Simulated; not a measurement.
# YbSe, LDA: a self-consistent calculation at fixed positions

Program: an electronic-structure code (development build), plane waves with its own PAW datasets. The cell is strained, with displaced atoms. It was generated, and needn't be a real material.

## Input

Lengths are in Å, energies in eV and positions fractional. Keys for the starting density, mixing and convergence are left out.

```yaml
crystal:
  lattice:
    - [-0.004008, 3.012467, 2.93563]
    - [2.927018, 0.013603, 2.918018]
    - [2.934055, 3.001892, 0.006567]
  atoms:
    - { symbol: Yb, position: [0.002754, 0.98661, 0.992107] }
    - { symbol: Se, position: [0.514099, 0.470379, 0.497943] }
kpoints:
  mp_grid: { grid: [5, 5, 5], shift: [0.0, 0.0, 0.0] }
magnetization:
  spin_polarized: false
scf:
  occupations: { method: gaussian, width: 0.1007 }
hamiltonian:
  pseudopotentials: { kind: paw }
  xc: lda
basis:
  ecutwfc: 420
```

## Result

- Free energy: -18947.8727 eV per cell, -9473.9364 eV per atom (its zero depends on the PAW datasets)
- Energy extrapolated to zero smearing: -18947.8676 eV per cell
- Valence electrons: 40
- k-points at the start of the run: 63
- Spin: not polarised

Electrons near each atom are the smooth valence density's integral over a sphere (radii in Å: Yb 1.40, Se 1.40). The spheres may overlap, only waves up to 11 Å⁻¹ are summed, and the values aren't ionic charges.

| Atom | Electrons |
|---|---|
| Yb 1 | 22.08 |
| Se 2 | 15.15 |

Long-wave Fourier components of the smooth valence density, as its integral over the cell times exp(-iG·r), in electrons:

| h k l | d, Å | Re | Im |
|---|---|---|---|
| 1 0 0 | 3.421 | 5.88 | 0.75 |
| 1 1 1 | 3.414 | 5.79 | 0.75 |
| 0 0 1 | 3.404 | 5.81 | 0.72 |
| 0 1 0 | 3.393 | 5.97 | -0.71 |
| 1 0 1 | 3.000 | 27.4 | -0.29 |
| 0 1 1 | 2.933 | 26.7 | 4.30 |
| 1 1 0 | 2.924 | 26.9 | 2.13 |
| 2 1 1 | 2.102 | 20.7 | 1.42 |
| 1 1 2 | 2.098 | 20.5 | 3.08 |
| 1 -1 0 | 2.096 | 20.3 | -3.48 |
| 0 1 -1 | 2.085 | 20.4 | 1.83 |
| 1 0 -1 | 2.074 | 20.4 | -1.64 |
| 1 2 1 | 2.067 | 19.8 | 4.80 |
| 2 0 1 | 1.805 | 3.76 | 1.29 |

This state isn't known to be the ground state.
